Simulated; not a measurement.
# Hg2In2, r2SCAN: a self-consistent calculation at fixed positions

Program: an electronic-structure code (development build), plane waves with its own PAW datasets. The cell is strained, with displaced atoms. It was generated, and needn't be a real material.

## Input

Lengths are in Å, energies in eV and positions fractional. Keys for the starting density, mixing and convergence are left out.

```yaml
crystal:
  lattice:
    - [3.617596, 2.075533, -4.392251]
    - [-1.807404, 3.12727, 0.007766]
    - [1.80389, 1.051318, 4.394644]
  atoms:
    - { symbol: Hg, position: [0.011858, 0.001297, 0.984603] }
    - { symbol: Hg, position: [0.502, 0.497932, 0.524999] }
    - { symbol: In, position: [0.985006, 0.48565, 0.49991] }
    - { symbol: In, position: [0.516863, 0.978842, 0.984521] }
kpoints:
  mp_grid: { grid: [3, 5, 4], shift: [0.5, 0.5, 0.0] }
magnetization:
  spin_polarized: false
scf:
  occupations: { method: fermi_dirac }
  lower_state_search: "off"
hamiltonian:
  pseudopotentials: { kind: paw }
  xc: r2scan
basis:
  ecutwfc: 500
```

## Result

- Free energy: -38879.2615 eV per cell, -9719.8154 eV per atom (its zero depends on the PAW datasets)
- Energy extrapolated to zero smearing: -38879.2323 eV per cell
- Valence electrons: 66
- k-points at the start of the run: 31
- Spin: not polarised

Electrons near each atom are the smooth valence density's integral over a sphere (radii in Å: Hg 1.40, In 1.40). The spheres may overlap, only waves up to 11 Å⁻¹ are summed, and the values aren't ionic charges.

| Atom | Electrons |
|---|---|
| Hg 1 | 18.63 |
| Hg 2 | 18.64 |
| In 3 | 11.39 |
| In 4 | 11.40 |

Long-wave Fourier components of the smooth valence density, as the integral over the cell of the density times exp(-iG·r), in electrons:

| h k l | d, Å | Re | Im |
|---|---|---|---|
| 1 0 0 | 5.652 | -0.03 | 1.09 |
| 0 0 1 | 4.540 | 0.08 | 5.02 |
| 1 0 -1 | 4.394 | 12.0 | 0.64 |
| 0 1 0 | 3.612 | -0.04 | 0.07 |
| 1 -1 0 | 3.047 | 10.3 | 0.62 |
| 1 0 1 | 3.045 | 9.92 | -2.52 |
| 1 1 0 | 3.040 | 10.2 | -2.65 |
| 2 0 -1 | 2.915 | -0.48 | -8.18 |
| 0 1 1 | 2.830 | 37.7 | 1.62 |
| 2 0 0 | 2.826 | 37.5 | -2.23 |
| 0 1 -1 | 2.823 | 37.7 | 1.66 |
| 1 -1 -1 | 2.796 | 0.34 | -1.10 |
| 1 1 -1 | 2.784 | -0.14 | -2.15 |
| 1 0 -2 | 2.430 | 0.35 | -3.35 |

This state isn't known to be the ground state.
